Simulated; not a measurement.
# NbN2Cl2Br, r2SCAN with spin-orbit coupling: a self-consistent calculation at fixed positions

Program: an electronic-structure code (development build), plane waves with its own PAW datasets. The cell is a crystal's, with a point defect. It was generated, and needn't be a real material.

## Input

Lengths are in Å, energies in eV and positions fractional. Keys for the starting density, mixing and convergence are left out.

```yaml
crystal:
  lattice:
    - [4.412616, 4.494883, -0.104765]
    - [4.374054, -4.456837, 0.072516]
    - [0.015613, 0.084682, -4.40007]
  atoms:
    - { symbol: Nb, position: [0.99381, 0.999226, 0.003661], spin: 1, spin_axis: [0.00355, 0.01924, -0.99981] }
    - { symbol: "N", position: [0.25208, 0.748505, 0.002908] }
    - { symbol: "N", position: [0.742509, 0.250897, 0.990366] }
    - { symbol: Cl, position: [0.222517, 0.229267, 0.49716] }
    - { symbol: Cl, position: [0.780154, 0.771238, 0.496598] }
    - { symbol: Br, position: [0.464564, 0.470655, 0.098778] }
kpoints:
  mp_grid: { grid: [3, 3, 4], shift: [0.5, 0.0, 0.5] }
magnetization:
  noncollinear: true
  spin_orbit: true
scf:
  occupations: { method: fermi_dirac }
hamiltonian:
  pseudopotentials: { kind: paw_fr }
  xc: r2scan
basis:
  ecutwfc: 500
```

## Result

- Free energy: -10278.0444 eV per cell, -1713.0074 eV per atom (its zero depends on the PAW datasets)
- Energy extrapolated to zero smearing: -10278.0088 eV per cell
- Valence electrons: 44
- k-points at the start of the run: 36
- Spin: spinor wavefunctions
- Total spin moment of the cell: about (0.0, 0.0, 2.0) μB

Electrons near each atom are the smooth valence density's integral over a sphere (radii in Å: Nb 1.40, N 1.02, Cl 1.28, Br 1.40). The spheres may overlap, only waves up to 11 Å⁻¹ are summed, and the values aren't ionic charges. The spin moments are the program's own, under a smooth weight round each atom that overlaps its neighbours', so an atom can show some of a neighbour's spin and they needn't add up to the total.

| Atom | Electrons | Spin moment (x, y, z), μB |
|---|---|---|
| Nb 1 | 10.73 | 0.00, 0.02, -1.13 |
| N 2 | 4.29 | -0.01, -0.03, 1.46 |
| N 3 | 4.30 | -0.01, -0.02, 1.42 |
| Cl 4 | 6.12 | 0.00, 0.00, 0.06 |
| Cl 5 | 6.11 | 0.00, 0.00, 0.04 |
| Br 6 | 5.87 | 0.00, 0.00, 0.10 |

Long-wave Fourier components of the smooth valence density, as its integral over the cell times exp(-iG·r), in electrons:

| h k l | d, Å | Re | Im |
|---|---|---|---|
| 1 0 0 | 6.295 | 7.04 | -0.83 |
| 0 1 0 | 6.242 | 6.61 | -0.97 |
| 1 -1 0 | 4.473 | 15.6 | 0.29 |
| 0 0 1 | 4.397 | 10.5 | -2.79 |
| 1 1 0 | 4.393 | 11.5 | 2.38 |
| 1 0 1 | 3.661 | 2.44 | 1.49 |
| 0 1 -1 | 3.633 | 3.79 | -2.39 |
| 0 1 1 | 3.558 | 3.67 | 1.30 |
| 1 0 -1 | 3.551 | 3.85 | -2.11 |
| 1 -1 1 | 3.199 | -4.72 | -1.93 |
| 2 0 0 | 3.148 | -3.91 | 1.71 |
| 0 2 0 | 3.121 | -4.01 | 1.12 |
| 1 1 1 | 3.119 | 23.5 | -0.12 |
| 1 1 -1 | 3.097 | 22.1 | 2.68 |

This state isn't known to be the ground state.
